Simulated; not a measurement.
# O, a composed functional: a self-consistent calculation at fixed positions

Program: an electronic-structure code (development build), plane waves with its own PAW datasets. The system is an isolated atom, molecule or cluster in a periodic box.

## Input

Lengths are in Å, energies in eV and positions fractional. Keys for the starting density, mixing and convergence are left out.

```yaml
crystal:
  lattice:
    - [11.858646, 0.0, 0.0]
    - [0.0, 8.454972, 0.0]
    - [0.0, 0.0, 10.670356]
  atoms:
    - { symbol: O, position: [0.373517, 0.42007, 0.445255] }
kpoints:
  mp_grid: { grid: [1, 1, 1], shift: [0.0, 0.0, 0.0] }
magnetization:
  spin_polarized: false
scf:
  occupations: { method: fermi_dirac }
  lower_state_search: "off"
hamiltonian:
  pseudopotentials: { kind: paw }
  xc: { exchange: r2scan, correlation: pbesol }
basis:
  ecutwfc: 500
```

## Result

- Free energy: -561.6391 eV per cell, -561.6391 eV per atom (its zero depends on the PAW datasets)
- Energy extrapolated to zero smearing: -561.4481 eV per cell
- Valence electrons: 6
- k-points at the start of the run: 1
- Spin: not polarised

Electrons near each atom are the smooth valence density's integral over a sphere (radii in Å: O 0.95). The spheres may overlap, only waves up to 11 Å⁻¹ are summed, and the values aren't ionic charges.

| Atom | Electrons |
|---|---|
| O 1 | 5.03 |

Long-wave Fourier components of the smooth valence density, as its integral over the cell times exp(-iG·r), in electrons:

| h k l | d, Å | Re | Im |
|---|---|---|---|
| 1 0 0 | 11.859 | -4.10 | -4.18 |
| 0 0 1 | 10.670 | -5.48 | -1.96 |
| 0 1 0 | 8.455 | -5.01 | -2.75 |
| 1 0 1 | 7.932 | 2.38 | 5.16 |
| 1 0 -1 | 7.932 | 5.11 | 2.47 |
| 1 1 0 | 6.884 | 1.51 | 5.37 |
| 1 -1 0 | 6.884 | 5.34 | 1.61 |
| 0 1 1 | 6.627 | 3.68 | 4.15 |
| 0 1 -1 | 6.627 | 5.48 | 0.87 |
| 2 0 0 | 5.929 | -0.10 | 5.44 |
| 1 1 1 | 5.785 | 0.38 | -5.40 |
| 1 1 -1 | 5.785 | -3.14 | -4.42 |
| 1 -1 1 | 5.785 | -4.36 | -3.22 |
| 1 -1 -1 | 5.785 | -5.41 | 0.28 |

This state isn't known to be the ground state.
